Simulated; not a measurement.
# In, LDA with spin-orbit coupling: a self-consistent calculation at fixed positions

Program: an electronic-structure code (development build), plane waves with its own PAW datasets. The cell is a known structure type with other elements put in, at an estimated volume. It was generated, and needn't be a real material.

## Input

Lengths are in Å, energies in eV and positions fractional. Keys for the starting density, mixing and convergence are left out.

```yaml
crystal:
  lattice:
    - [-1.880389, 1.880389, 1.880389]
    - [1.880389, -1.880389, 1.880389]
    - [1.880389, 1.880389, -1.880389]
  atoms:
    - { symbol: In, position: [0.0, 0.0, 0.0] }
kpoints:
  mp_grid: { grid: [7, 7, 7], shift: [0.5, 0.5, 0.5] }
magnetization:
  noncollinear: true
  spin_orbit: true
scf:
  occupations: { method: cold, width: 0.0963 }
hamiltonian:
  pseudopotentials: { kind: paw_fr }
  xc: lda
basis:
  ecutwfc: 420
```

## Result

- Free energy: -5458.9939 eV per cell, -5458.9939 eV per atom (its zero depends on the PAW datasets)
- Energy extrapolated to zero smearing: -5458.9937 eV per cell
- Valence electrons: 13
- k-points at the start of the run: 20
- Spin: spinor wavefunctions, with every site's spin moment under 0.01 μB

Electrons near each atom are the smooth valence density's integral over a sphere (radii in Å: In 1.40). The spheres may overlap, only waves up to 11 Å⁻¹ are summed, and the values aren't ionic charges.

| Atom | Electrons |
|---|---|
| In 1 | 11.39 |

Long-wave Fourier components of the smooth valence density, as its integral over the cell times exp(-iG·r), in electrons:

| h k l | d, Å | Re | Im |
|---|---|---|---|
| 0 0 1 | 2.659 | 6.70 | 0.00 |
| 0 1 0 | 2.659 | 6.70 | 0.00 |
| 0 1 -1 | 2.659 | 6.70 | 0.00 |
| 1 0 0 | 2.659 | 6.70 | 0.00 |
| 1 0 -1 | 2.659 | 6.70 | 0.00 |
| 1 -1 0 | 2.659 | 6.70 | 0.00 |
| 1 1 -1 | 1.880 | 4.30 | 0.00 |
| 1 -1 1 | 1.880 | 4.30 | 0.00 |
| 1 -1 -1 | 1.880 | 4.30 | 0.00 |
| 0 1 1 | 1.535 | 2.96 | 0.00 |
| 0 1 -2 | 1.535 | 2.96 | 0.00 |
| 0 2 -1 | 1.535 | 2.96 | 0.00 |
| 1 0 1 | 1.535 | 2.96 | 0.00 |
| 1 0 -2 | 1.535 | 2.96 | 0.00 |

This state isn't known to be the ground state.
